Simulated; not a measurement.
# F2W4, r2SCAN: a self-consistent calculation at fixed positions

Program: an electronic-structure code (development build), plane waves with its own PAW datasets. The cell is a known structure type with other elements put in, at an estimated volume. It was generated, and needn't be a real material.

## Input

Lengths are in Å, energies in eV and positions fractional. Keys for the starting density, mixing and convergence are left out.

```yaml
crystal:
  lattice:
    - [-2.909877, 2.909877, 2.479248]
    - [2.909877, -2.909877, 2.479248]
    - [2.909877, 2.909877, -2.479248]
  atoms:
    - { symbol: F, position: [0.25, 0.25, 0.0] }
    - { symbol: F, position: [0.75, 0.75, 0.0] }
    - { symbol: W, position: [0.6692, 0.1692, 0.8384] }
    - { symbol: W, position: [0.1692, 0.3308, 0.5] }
    - { symbol: W, position: [0.3308, 0.8308, 0.1616] }
    - { symbol: W, position: [0.8308, 0.6692, 0.5] }
kpoints:
  mp_grid: { grid: [5, 5, 5], shift: [0.0, 0.0, 0.0] }
magnetization:
  spin_polarized: false
scf:
  occupations: { method: fermi_dirac }
  lower_state_search: "off"
hamiltonian:
  pseudopotentials: { kind: paw }
  xc: r2scan
basis:
  ecutwfc: 500
```

## Result

- Free energy: -43198.4195 eV per cell, -7199.7366 eV per atom (its zero depends on the PAW datasets)
- Energy extrapolated to zero smearing: -43198.3223 eV per cell
- Valence electrons: 70
- k-points at the start of the run: 18
- Spin: not polarised

Electrons near each atom are the smooth valence density's integral over a sphere (radii in Å: F 0.96, W 1.40). The spheres may overlap, only waves up to 11 Å⁻¹ are summed, and the values aren't ionic charges.

| Atom | Electrons |
|---|---|
| F 1 | 6.73 |
| F 2 | 6.73 |
| W 3 | 12.30 |
| W 4 | 12.30 |
| W 5 | 12.30 |
| W 6 | 12.30 |

Long-wave Fourier components of the smooth valence density, as its integral over the cell times exp(-iG·r), in electrons:

| h k l | d, Å | Re | Im |
|---|---|---|---|
| 0 0 1 | 4.115 | 2.58 | 0.00 |
| 1 -1 0 | 4.115 | 2.58 | 0.00 |
| 1 -1 1 | 2.910 | -4.45 | 0.00 |
| 1 -1 -1 | 2.910 | -4.45 | 0.00 |
| 1 1 -1 | 2.479 | 13.0 | 0.00 |
| 0 1 1 | 2.304 | 14.8 | 0.00 |
| 0 1 -2 | 2.304 | -14.8 | 0.00 |
| 1 0 1 | 2.304 | -14.8 | 0.00 |
| 1 0 -2 | 2.304 | 14.8 | 0.00 |
| 1 -2 0 | 2.304 | -14.8 | 0.00 |
| 1 -2 1 | 2.304 | 14.8 | 0.00 |
| 2 -1 0 | 2.304 | 14.8 | 0.00 |
| 2 -1 -1 | 2.304 | -14.8 | 0.00 |
| 0 2 -1 | 2.124 | -12.7 | 0.00 |

This state isn't known to be the ground state.
